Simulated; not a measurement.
# O2NaMn, HSE06: a self-consistent calculation at fixed positions

Program: an electronic-structure code (development build), plane waves with its own PAW datasets. The cell matches entry 1527918 of the Crystallography Open Database, at 1.023 times its volume per atom.

## Input

Lengths are in Å, energies in eV and positions fractional. Keys for the starting density, mixing and convergence are left out.

```yaml
crystal:
  lattice:
    - [0.0, 2.882051, 0.0]
    - [2.836704, -1.441026, 0.0]
    - [-0.574143, 1.441026, -5.356222]
  atoms:
    - { symbol: O, position: [0.278, 0.761, 0.205] }
    - { symbol: O, position: [0.722, 0.239, 0.795] }
    - { symbol: Na, position: [0.5, 0.5, 0.5] }
    - { symbol: Mn, position: [0.0, 0.0, 0.0], spin: 4.5 }
kpoints:
  mp_grid: { grid: [4, 4, 2], shift: [0, 0, 0] }
magnetization:
  spin_polarized: true
scf:
  occupations: { method: methfessel_paxton, width: 0.0956 }
hamiltonian:
  pseudopotentials: { kind: paw }
  xc: hse06
basis:
  ecutwfc: 420
```

## Result

The hybrid ran on the mesh above. Its free energy and density were then corrected to a 7×6×4 mesh, by adding the change that a PBE run showed between the two meshes.

- Free energy: -6521.3948 eV per cell, -1630.3487 eV per atom (its zero depends on the PAW datasets)
- Valence electrons: 36
- k-points at the start of the run: 20
- Spin: collinear
- Total spin moment of the cell: about 4.0 μB

Electrons near each atom are the smooth valence density's integral over a sphere (radii in Å: O 0.95, Na 1.40, Mn 1.40). The spheres may overlap, only waves up to 11 Å⁻¹ are summed, and the values aren't ionic charges. The spin moments are the program's own, from other spheres that don't overlap.

| Atom | Electrons | Spin moment, μB |
|---|---|---|
| O 1 | 5.73 | 0.05 |
| O 2 | 5.73 | 0.05 |
| Na 3 | 8.51 | 0.00 |
| Mn 4 | 14.73 | 3.41 |

Long-wave Fourier components of the smooth valence density, as its integral over the cell times exp(-iG·r), in electrons:

| h k l | d, Å | Re | Im |
|---|---|---|---|
| 0 0 1 | 5.356 | 8.11 | 0.00 |
| 0 1 0 | 2.821 | 3.91 | 0.00 |
| 0 0 2 | 2.678 | 8.77 | 0.00 |
| 0 1 -1 | 2.613 | 7.92 | 0.00 |
| 1 0 0 | 2.524 | 1.55 | 0.00 |
| 1 -1 1 | 2.524 | 1.55 | 0.00 |
| 1 0 1 | 2.469 | 7.34 | 0.00 |
| 1 -1 0 | 2.469 | 7.34 | 0.00 |
| 0 1 1 | 2.393 | 22.1 | 0.00 |
| 1 0 -1 | 2.134 | 19.5 | 0.00 |
| 1 -1 2 | 2.134 | 19.5 | 0.00 |
| 0 1 -2 | 2.054 | -1.43 | 0.00 |
| 1 0 2 | 2.038 | -0.12 | 0.00 |
| 1 -1 -1 | 2.038 | -0.12 | 0.00 |

This state isn't known to be the ground state.
